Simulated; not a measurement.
# Mn2O2, PBE +U: a self-consistent calculation at fixed positions

Program: an electronic-structure code (development build), plane waves with its own PAW datasets. The cell is a known structure type with other elements put in, at an estimated volume. It was generated, and needn't be a real material.

## Input

Lengths are in Å, energies in eV and positions fractional. Keys for the starting density, mixing and convergence are left out.

```yaml
crystal:
  lattice:
    - [4.45229385, 2.22614692, 2.22614692]
    - [2.22614692, 4.45229385, 2.22614692]
    - [2.22614692, 2.22614692, 4.45229385]
  atoms:
    - { symbol: Mn, position: [0.0, 0.0, 0.0], spin: 4.5 }
    - { symbol: Mn, position: [0.5, 0.5, 0.5], spin: 4.5 }
    - { symbol: O, position: [0.25, 0.25, 0.25] }
    - { symbol: O, position: [0.75, 0.75, 0.75] }
kpoints:
  mp_grid: { grid: [7, 7, 7], shift: [0.5, 0.5, 0.5] }
magnetization:
  spin_polarized: true
scf:
  occupations: { method: fermi_dirac, width: 0.0521 }
hamiltonian:
  pseudopotentials: { kind: paw }
  xc: pbe
  hubbard:
    sites: [{ species: Mn, l: d, u_eff: 1.03 }]
    projectors: all-electron-ortho-atomic
basis:
  ecutwfc: 420
```

## Result

- Free energy: -8932.2048 eV per cell, -2233.0512 eV per atom (its zero depends on the PAW datasets)
- Energy extrapolated to zero smearing: -8932.2048 eV per cell
- Valence electrons: 42
- k-points at the start of the run: 172 (the crystal's symmetry wasn't imposed)
- Spin: collinear
- Total spin moment of the cell: about 0.0 μB

Electrons near each atom are the smooth valence density's integral over a sphere (radii in Å: Mn 1.40, O 0.95). The spheres may overlap, only waves up to 11 Å⁻¹ are summed, and the values aren't ionic charges. The spin moments are the program's own, from other spheres that don't overlap.

| Atom | Electrons | Spin moment, μB |
|---|---|---|
| Mn 1 | 14.18 | 4.13 |
| Mn 2 | 14.18 | -4.13 |
| O 3 | 5.67 | 0.00 |
| O 4 | 5.67 | 0.00 |

Long-wave Fourier components of the smooth valence density, as its integral over the cell times exp(-iG·r), in electrons:

| h k l | d, Å | Re | Im |
|---|---|---|---|
| 0 1 1 | 2.571 | 10.7 | 0.00 |
| 1 0 1 | 2.571 | 10.7 | 0.00 |
| 1 1 0 | 2.571 | 10.7 | 0.00 |
| 2 2 2 | 2.571 | 10.8 | 0.00 |
| 1 1 2 | 2.226 | 23.7 | 0.00 |
| 1 2 1 | 2.226 | 23.7 | 0.00 |
| 2 1 1 | 2.226 | 23.7 | 0.00 |
| 0 1 -1 | 1.574 | 15.3 | 0.00 |
| 1 0 -1 | 1.574 | 15.3 | 0.00 |
| 1 -1 0 | 1.574 | 15.3 | 0.00 |
| 3 2 3 | 1.574 | 15.3 | 0.00 |
| 2 3 3 | 1.574 | 15.3 | 0.00 |
| 3 3 2 | 1.574 | 15.3 | 0.00 |
| 0 0 2 | 1.342 | 6.12 | 0.00 |

This state isn't known to be the ground state.
